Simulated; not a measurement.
# Tl2FeC6N5, r2SCAN: a self-consistent calculation at fixed positions

Program: an electronic-structure code (development build), plane waves with its own PAW datasets. The cell is a crystal's, with a point defect. It was generated, and needn't be a real material.

## Input

Lengths are in Å, energies in eV and positions fractional. Keys for the starting density, mixing and convergence are left out.

```yaml
crystal:
  lattice:
    - [-0.068587, 5.556054, 5.30214]
    - [5.360774, -0.04396, 5.277513]
    - [5.425441, 5.596095, -0.108627]
  atoms:
    - { symbol: Tl, position: [0.478291, 0.505911, 0.521316] }
    - { symbol: Tl, position: [0.250607, 0.240663, 0.256419] }
    - { symbol: Fe, position: [0.007504, 0.985934, 0.998133] }
    - { symbol: C, position: [0.802142, 0.179672, 0.209402] }
    - { symbol: C, position: [0.799584, 0.193332, 0.805368] }
    - { symbol: C, position: [0.188193, 0.81648, 0.796272] }
    - { symbol: C, position: [0.192053, 0.821852, 0.193914] }
    - { symbol: C, position: [0.817883, 0.788461, 0.192099] }
    - { symbol: C, position: [0.188904, 0.186175, 0.839206] }
    - { symbol: "N", position: [0.680491, 0.321559, 0.322805] }
    - { symbol: "N", position: [0.672949, 0.318044, 0.709514] }
    - { symbol: "N", position: [0.317846, 0.690487, 0.699735] }
    - { symbol: "N", position: [0.316962, 0.701011, 0.318886] }
    - { symbol: "N", position: [0.681092, 0.69282, 0.294101] }
kpoints:
  mp_grid: { grid: [3, 3, 3], shift: [0.5, 0.5, 0.0] }
magnetization:
  spin_polarized: false
scf:
  occupations: { method: gaussian, width: 0.0176 }
  lower_state_search: "off"
hamiltonian:
  pseudopotentials: { kind: paw }
  xc: r2scan
basis:
  ecutwfc: 500
```

## Result

- Free energy: -30818.0830 eV per cell, -2201.2916 eV per atom (its zero depends on the PAW datasets)
- Energy extrapolated to zero smearing: -30818.0818 eV per cell
- Valence electrons: 91
- k-points at the start of the run: 14
- Spin: not polarised

Electrons near each atom are the smooth valence density's integral over a sphere (radii in Å: Tl 1.40, Fe 1.40, C 1.06, N 1.02). The spheres may overlap, only waves up to 11 Å⁻¹ are summed, and the values aren't ionic charges.

| Atom | Electrons |
|---|---|
| Tl 1 | 11.77 |
| Tl 2 | 11.05 |
| Fe 3 | 16.01 |
| C 4 | 3.71 |
| C 5 | 4.12 |
| C 6 | 4.30 |
| C 7 | 3.69 |
| C 8 | 4.19 |
| C 9 | 3.09 |
| N 10 | 4.95 |
| N 11 | 5.18 |
| N 12 | 5.35 |
| N 13 | 4.96 |
| N 14 | 5.21 |

Long-wave Fourier components of the smooth valence density, as its integral over the cell times exp(-iG·r), in electrons:

| h k l | d, Å | Re | Im |
|---|---|---|---|
| 0 0 1 | 6.381 | 3.04 | -13.4 |
| 1 0 0 | 6.319 | 1.51 | -8.81 |
| 0 1 0 | 6.277 | 3.60 | -4.33 |
| 1 1 1 | 6.210 | 0.40 | 16.5 |
| 1 0 1 | 5.598 | 29.6 | -0.41 |
| 0 1 1 | 5.426 | 29.3 | -1.15 |
| 1 1 0 | 5.343 | 36.8 | -2.86 |
| 1 -1 0 | 3.898 | 20.9 | -2.17 |
| 0 1 -1 | 3.895 | 26.1 | 0.04 |
| 1 1 2 | 3.894 | 18.8 | 1.64 |
| 1 0 -1 | 3.855 | 26.4 | -0.58 |
| 2 1 1 | 3.835 | 27.0 | -1.94 |
| 1 2 1 | 3.761 | 25.9 | -2.37 |
| 1 0 2 | 3.373 | 8.03 | 3.48 |

This state isn't known to be the ground state.
